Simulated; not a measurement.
# Sr2MnBrO2, PBEsol +U with spin-orbit coupling: a self-consistent calculation at fixed positions

Program: an electronic-structure code (development build), plane waves with its own PAW datasets. The cell is a known structure type with other elements put in, at an estimated volume. It was generated, and needn't be a real material.

## Input

Lengths are in Å, energies in eV and positions fractional. Keys for the starting density, mixing and convergence are left out.

```yaml
crystal:
  lattice:
    - [1.995674, 3.456606, 0.0]
    - [-1.995674, 3.456606, 0.0]
    - [-1.995674, 1.152199, 9.427687]
  atoms:
    - { symbol: Sr, position: [0.7467, 0.5066, 0.2401] }
    - { symbol: Sr, position: [0.2533, 0.4934, 0.7599] }
    - { symbol: Mn, position: [0.5, 0.0, 0.5], spin: 4.5, spin_axis: [-0.20563, 0.11872, 0.9714] }
    - { symbol: Br, position: [0.0, 0.0, 0.0] }
    - { symbol: O, position: [0.436, 0.128, 0.308] }
    - { symbol: O, position: [0.564, 0.872, 0.692] }
kpoints:
  mp_grid: { grid: [5, 5, 2], shift: [0.0, 0.0, 0.5] }
magnetization:
  noncollinear: true
  spin_orbit: true
scf:
  occupations: { method: fermi_dirac }
hamiltonian:
  pseudopotentials: { kind: paw_fr }
  xc: pbesol
  hubbard:
    projectors: all-electron-ortho-atomic
    sites: [{ species: Mn, l: d, u_eff: 4.46 }]
basis:
  ecutwfc: 420
```

## Result

- Free energy: -14718.8329 eV per cell, -2453.1388 eV per atom (its zero depends on the PAW datasets)
- Energy extrapolated to zero smearing: -14718.8230 eV per cell
- Valence electrons: 54
- k-points at the start of the run: 25
- Spin: spinor wavefunctions
- Total spin moment of the cell: about (-3.5, 2.0, 0.0) μB

Electrons near each atom are the smooth valence density's integral over a sphere (radii in Å: Sr 1.40, Mn 1.40, Br 1.40, O 0.95). The spheres may overlap, only waves up to 11 Å⁻¹ are summed, and the values aren't ionic charges. The spin moments are the program's own, under a smooth weight round each atom that overlaps its neighbours', so an atom can show some of a neighbour's spin and they needn't add up to the total.

| Atom | Electrons | Spin moment (x, y, z), μB |
|---|---|---|
| Sr 1 | 8.15 | 0.00, 0.00, 0.00 |
| Sr 2 | 8.15 | 0.00, 0.00, 0.00 |
| Mn 3 | 14.88 | -3.22, 1.86, 0.03 |
| Br 4 | 6.13 | 0.00, 0.00, 0.00 |
| O 5 | 5.73 | -0.25, 0.14, 0.00 |
| O 6 | 5.73 | -0.25, 0.14, 0.00 |

Eigenvalues of the Hubbard occupation matrices (spin and orbital together):

- Mn 3 3d: 0.02 0.02 0.08 0.08 0.38 0.79 0.99 0.99 1.00 1.00

Long-wave Fourier components of the smooth valence density, as its integral over the cell times exp(-iG·r), in electrons:

| h k l | d, Å | Re | Im |
|---|---|---|---|
| 0 0 1 | 9.428 | -11.0 | 0.00 |
| 0 0 2 | 4.714 | -4.38 | 0.00 |
| 0 1 1 | 3.431 | -16.8 | 0.00 |
| 1 0 0 | 3.431 | -16.8 | 0.00 |
| 1 1 0 | 3.431 | -16.8 | 0.00 |
| 0 1 0 | 3.358 | 10.6 | 0.00 |
| 1 0 -1 | 3.358 | 10.6 | 0.00 |
| 1 1 1 | 3.358 | 10.6 | 0.00 |
| 0 0 3 | 3.143 | -0.98 | 0.00 |
| 0 1 2 | 3.105 | 22.8 | 0.00 |
| 1 0 1 | 3.105 | 22.8 | 0.00 |
| 1 1 -1 | 3.105 | 22.8 | 0.00 |
| 0 1 -1 | 2.950 | -4.44 | 0.00 |
| 1 0 -2 | 2.950 | -4.44 | 0.00 |

This state isn't known to be the ground state.
